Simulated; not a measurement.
# N6NaBiCs2, a composed functional: a self-consistent calculation at fixed positions

Program: an electronic-structure code (development build), plane waves with its own PAW datasets. The cell is a known structure type with other elements put in, then strained and with its atoms displaced. It was generated, and needn't be a real material.

## Input

Lengths are in Å, energies in eV and positions fractional. Keys for the starting density, mixing and convergence are left out.

```yaml
crystal:
  lattice:
    - [0.056905, 4.449703, 4.393956]
    - [4.320017, -0.033098, 4.483959]
    - [4.35724, 4.576929, -0.070322]
  atoms:
    - { symbol: "N", position: [0.74255, 0.23479, 0.286711] }
    - { symbol: "N", position: [0.261302, 0.762672, 0.238982] }
    - { symbol: "N", position: [0.266067, 0.737344, 0.748897] }
    - { symbol: "N", position: [0.750572, 0.248007, 0.754903] }
    - { symbol: "N", position: [0.212431, 0.26226, 0.772374] }
    - { symbol: "N", position: [0.716638, 0.772897, 0.271812] }
    - { symbol: Na, position: [0.506497, 0.545383, 0.455473] }
    - { symbol: Bi, position: [0.984039, 0.987857, 0.010842] }
    - { symbol: Cs, position: [0.244179, 0.225102, 0.261687] }
    - { symbol: Cs, position: [0.764823, 0.754023, 0.726274] }
kpoints:
  mp_grid: { grid: [4, 4, 4], shift: [0.0, 0.5, 0.0] }
magnetization:
  spin_polarized: false
scf:
  occupations: { method: fermi_dirac, width: 0.0905 }
  lower_state_search: "off"
hamiltonian:
  pseudopotentials: { kind: paw }
  xc:
    exchange: { pbe: { weight: 1.0, kappa: 1.176, mu: 0.2633 } }
    correlation: { pbe: { weight: 1.0, beta: 0.0753 } }
basis:
  ecutwfc: 420
```

## Result

- Free energy: -27710.0862 eV per cell, -2771.0086 eV per atom (its zero depends on the PAW datasets)
- Energy extrapolated to zero smearing: -27709.8762 eV per cell
- Valence electrons: 72
- k-points at the start of the run: 32
- Spin: not polarised

Electrons near each atom are the smooth valence density's integral over a sphere (radii in Å: N 1.02, Na 1.40, Bi 1.40, Cs 1.40). The spheres may overlap, only waves up to 11 Å⁻¹ are summed, and the values aren't ionic charges.

| Atom | Electrons |
|---|---|
| N 1 | 4.40 |
| N 2 | 4.41 |
| N 3 | 4.42 |
| N 4 | 4.39 |
| N 5 | 4.36 |
| N 6 | 4.51 |
| Na 7 | 9.07 |
| Bi 8 | 13.02 |
| Cs 9 | 6.74 |
| Cs 10 | 6.74 |

Long-wave Fourier components of the smooth valence density, as its integral over the cell times exp(-iG·r), in electrons:

| h k l | d, Å | Re | Im |
|---|---|---|---|
| 0 0 1 | 5.208 | 1.98 | -2.93 |
| 0 1 0 | 5.150 | 5.73 | 3.17 |
| 1 1 1 | 5.106 | 2.78 | 1.61 |
| 1 0 0 | 5.017 | 3.35 | 1.51 |
| 1 0 1 | 4.527 | 15.8 | 1.74 |
| 1 1 0 | 4.472 | 15.6 | -2.01 |
| 0 1 1 | 4.309 | 15.9 | -2.99 |
| 0 1 -1 | 3.240 | 13.7 | -0.73 |
| 1 1 2 | 3.155 | 14.6 | 2.84 |
| 2 1 1 | 3.126 | 14.4 | 0.11 |
| 1 2 1 | 3.111 | 13.9 | 0.25 |
| 1 0 -1 | 3.095 | 14.3 | -4.59 |
| 1 -1 0 | 3.088 | 13.8 | 4.31 |
| 1 0 2 | 2.757 | 0.87 | -3.21 |

This state isn't known to be the ground state.
